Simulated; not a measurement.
# Sr2Sn2H2Ga2, BLYP: a self-consistent calculation at fixed positions

Program: an electronic-structure code (development build), plane waves with its own PAW datasets. The cell is strained, with displaced atoms. It was generated, and needn't be a real material.

## Input

Lengths are in Å, energies in eV and positions fractional. Keys for the starting density, mixing and convergence are left out.

```yaml
crystal:
  lattice:
    - [4.503295, 0.004487, -5.215336]
    - [-2.257098, 3.884439, -0.008062]
    - [4.510704, -0.012796, 5.221735]
  atoms:
    - { symbol: Sr, position: [0.026597, 0.017143, 0.013673] }
    - { symbol: Sr, position: [0.530321, 0.005844, 0.527455] }
    - { symbol: Sn, position: [0.448942, 0.69888, 0.90427] }
    - { symbol: Sn, position: [0.928706, 0.656753, 0.396379] }
    - { symbol: H, position: [0.369985, 0.30062, 0.30329] }
    - { symbol: H, position: [0.851314, 0.317985, 0.792131] }
    - { symbol: Ga, position: [0.017033, 0.331375, 0.60231] }
    - { symbol: Ga, position: [0.534082, 0.319941, 0.127993] }
kpoints:
  mp_grid: { grid: [3, 5, 3], shift: [0.0, 0.5, 0.5] }
magnetization:
  spin_polarized: false
scf:
  occupations: { method: fermi_dirac }
  lower_state_search: "off"
hamiltonian:
  pseudopotentials: { kind: paw }
  xc: blyp
basis:
  ecutwfc: 420
```

## Result

- Free energy: -26814.9640 eV per cell, -3351.8705 eV per atom (its zero depends on the PAW datasets)
- Energy extrapolated to zero smearing: -26814.9631 eV per cell
- Valence electrons: 76
- k-points at the start of the run: 23
- Spin: not polarised

Electrons near each atom are the smooth valence density's integral over a sphere (radii in Å: Sr 1.40, Sn 1.40, H 0.66, Ga 1.40). The spheres may overlap, only waves up to 11 Å⁻¹ are summed, and the values aren't ionic charges.

| Atom | Electrons |
|---|---|
| Sr 1 | 8.01 |
| Sr 2 | 8.03 |
| Sn 3 | 12.40 |
| Sn 4 | 12.47 |
| H 5 | 0.68 |
| H 6 | 0.67 |
| Ga 7 | 12.14 |
| Ga 8 | 12.21 |

Long-wave Fourier components of the smooth valence density, as its integral over the cell times exp(-iG·r), in electrons:

| h k l | d, Å | Re | Im |
|---|---|---|---|
| 1 0 0 | 6.244 | -0.45 | 2.93 |
| 0 0 1 | 6.241 | -0.87 | -1.19 |
| 1 0 -1 | 5.218 | -25.1 | -7.97 |
| 0 1 -1 | 4.132 | 4.60 | -0.61 |
| 1 -1 0 | 4.121 | -3.21 | -0.08 |
| 1 -1 1 | 3.901 | -8.15 | -5.85 |
| 1 0 1 | 3.895 | -13.2 | -3.29 |
| 0 1 0 | 3.882 | -6.94 | -2.96 |
| 2 0 -1 | 3.177 | 0.32 | -2.24 |
| 1 0 -2 | 3.176 | 2.15 | -1.16 |
| 0 1 -2 | 3.129 | 36.4 | 4.67 |
| 2 0 0 | 3.122 | 38.4 | 3.90 |
| 0 0 2 | 3.121 | 15.5 | -3.70 |
| 2 -1 0 | 3.120 | 10.3 | -1.49 |

This state isn't known to be the ground state.
